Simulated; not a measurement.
# La6Ge6Br4, a composed functional: a self-consistent calculation at fixed positions

Program: an electronic-structure code (development build), plane waves with its own PAW datasets. The cell matches entry 1535103 of the Crystallography Open Database, at 0.994 times its volume per atom.

## Input

Lengths are in Å, energies in eV and positions fractional. Keys for the starting density, mixing and convergence are left out.

```yaml
crystal:
  lattice:
    - [9.29329355, 2.1590364, 0.0]
    - [9.29329355, -2.1590364, 0.0]
    - [1.51368598, 0.0, -10.77042917]
  atoms:
    - { symbol: La, position: [0.67767, 0.67767, 0.85319] }
    - { symbol: La, position: [0.32233, 0.32233, 0.14681] }
    - { symbol: Ge, position: [0.09302, 0.09302, 0.71962] }
    - { symbol: Ge, position: [0.90698, 0.90698, 0.28038] }
    - { symbol: La, position: [0.46924, 0.46924, 0.83066] }
    - { symbol: La, position: [0.53076, 0.53076, 0.16934] }
    - { symbol: La, position: [0.38766, 0.38766, 0.48887] }
    - { symbol: La, position: [0.61234, 0.61234, 0.51113] }
    - { symbol: Ge, position: [0.97675, 0.97675, 0.6162] }
    - { symbol: Ge, position: [0.02325, 0.02325, 0.3838] }
    - { symbol: Br, position: [0.29964, 0.29964, 0.86967] }
    - { symbol: Br, position: [0.70036, 0.70036, 0.13033] }
    - { symbol: Ge, position: [0.0678, 0.0678, 0.95592] }
    - { symbol: Ge, position: [0.9322, 0.9322, 0.04408] }
    - { symbol: Br, position: [0.77526, 0.77526, 0.60869] }
    - { symbol: Br, position: [0.22474, 0.22474, 0.39131] }
kpoints:
  mp_grid: { grid: [4, 4, 2], shift: [0.0, 0.0, 0.0] }
magnetization:
  spin_polarized: false
scf:
  occupations: { method: fermi_dirac, width: 0.011 }
  lower_state_search: "off"
hamiltonian:
  pseudopotentials: { kind: paw }
  xc: { exchange: b88, correlation: pbe }
basis:
  ecutwfc: 420
```

## Result

- Free energy: -74677.5860 eV per cell, -4667.3491 eV per atom (its zero depends on the PAW datasets)
- Energy extrapolated to zero smearing: -74677.5848 eV per cell
- Valence electrons: 178
- k-points at the start of the run: 14
- Spin: not polarised

Electrons near each atom are the smooth valence density's integral over a sphere (radii in Å: La 1.40, Ge 1.40, Br 1.40). The spheres may overlap, only waves up to 11 Å⁻¹ are summed, and the values aren't ionic charges.

| Atom | Electrons |
|---|---|
| La 1 | 8.24 |
| La 2 | 8.24 |
| Ge 3 | 13.09 |
| Ge 4 | 13.09 |
| La 5 | 8.24 |
| La 6 | 8.24 |
| La 7 | 8.21 |
| La 8 | 8.21 |
| Ge 9 | 13.03 |
| Ge 10 | 13.03 |
| Br 11 | 6.13 |
| Br 12 | 6.13 |
| Ge 13 | 13.11 |
| Ge 14 | 13.11 |
| Br 15 | 6.16 |
| Br 16 | 6.16 |

Long-wave Fourier components of the smooth valence density, as the integral over the cell of the density times exp(-iG·r), in electrons:

| h k l | d, Å | Re | Im |
|---|---|---|---|
| 0 0 1 | 10.770 | 1.35 | 0.00 |
| 1 1 0 | 9.203 | 40.5 | 0.00 |
| 1 1 1 | 7.534 | 20.0 | 0.00 |
| 1 1 -1 | 6.560 | -25.8 | 0.00 |
| 0 0 2 | 5.385 | 5.16 | 0.00 |
| 1 1 2 | 4.958 | 13.3 | 0.00 |
| 2 2 0 | 4.601 | 4.45 | 0.00 |
| 2 2 1 | 4.462 | 3.08 | 0.00 |
| 1 1 -2 | 4.389 | -5.65 | 0.00 |
| 0 1 0 | 4.204 | 33.5 | 0.00 |
| 1 0 0 | 4.204 | 33.5 | 0.00 |
| 2 2 -1 | 4.034 | -10.5 | 0.00 |
| 0 1 1 | 3.959 | 2.89 | 0.00 |
| 1 0 1 | 3.959 | 2.89 | 0.00 |

This state isn't known to be the ground state.
